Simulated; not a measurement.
# Li3SiBi2, r2SCAN: a self-consistent calculation at fixed positions

Program: an electronic-structure code (development build), plane waves with its own PAW datasets. The cell is a known structure type with other elements put in, at an estimated volume. It was generated, and needn't be a real material.

## Input

Lengths are in Å, energies in eV and positions fractional. Keys for the starting density, mixing and convergence are left out.

```yaml
crystal:
  lattice:
    - [2.275506, 3.941289, 0.0]
    - [-2.275506, 3.941289, 0.0]
    - [0.0, 0.0, 7.273059]
  atoms:
    - { symbol: Li, position: [0.3333, 0.3334, 0.647] }
    - { symbol: Li, position: [0.6667, 0.6666, 0.353] }
    - { symbol: Li, position: [0.0, 0.0, 0.5] }
    - { symbol: Si, position: [0.0, 0.0, 0.0] }
    - { symbol: Bi, position: [0.3333, 0.3334, 0.25328] }
    - { symbol: Bi, position: [0.6667, 0.6666, 0.74672] }
kpoints:
  mp_grid: { grid: [5, 5, 3], shift: [0.0, 0.0, 0.0] }
magnetization:
  spin_polarized: false
scf:
  occupations: { method: fermi_dirac }
  lower_state_search: "off"
hamiltonian:
  pseudopotentials: { kind: paw }
  xc: r2scan
basis:
  ecutwfc: 500
```

## Result

- Free energy: -26076.8375 eV per cell, -4346.1396 eV per atom (its zero depends on the PAW datasets)
- Energy extrapolated to zero smearing: -26076.7867 eV per cell
- Valence electrons: 43
- k-points at the start of the run: 24
- Spin: not polarised

Electrons near each atom are the smooth valence density's integral over a sphere (radii in Å: Li 1.40, Si 1.40, Bi 1.40). The spheres may overlap, only waves up to 11 Å⁻¹ are summed, and the values aren't ionic charges.

| Atom | Electrons |
|---|---|
| Li 1 | 2.81 |
| Li 2 | 2.81 |
| Li 3 | 2.55 |
| Si 4 | 2.69 |
| Bi 5 | 12.93 |
| Bi 6 | 12.93 |

Long-wave Fourier components of the smooth valence density, as its integral over the cell times exp(-iG·r), in electrons:

| h k l | d, Å | Re | Im |
|---|---|---|---|
| 0 0 1 | 7.273 | -3.20 | 0.00 |
| 0 1 0 | 3.941 | -8.35 | 0.00 |
| 1 1 0 | 3.941 | -8.34 | 0.00 |
| 1 0 0 | 3.941 | -8.34 | 0.00 |
| 0 0 2 | 3.636 | -16.5 | 0.00 |
| 0 1 1 | 3.465 | -12.2 | 0.00 |
| 0 1 -1 | 3.465 | 13.9 | 0.00 |
| 1 1 1 | 3.465 | 13.9 | 0.00 |
| 1 1 -1 | 3.465 | -12.2 | 0.00 |
| 1 0 1 | 3.465 | -12.2 | 0.00 |
| 1 0 -1 | 3.465 | 13.9 | 0.00 |
| 0 1 2 | 2.673 | 7.26 | 0.00 |
| 0 1 -2 | 2.673 | 12.0 | 0.00 |
| 1 1 2 | 2.673 | 12.0 | 0.00 |

This state isn't known to be the ground state.
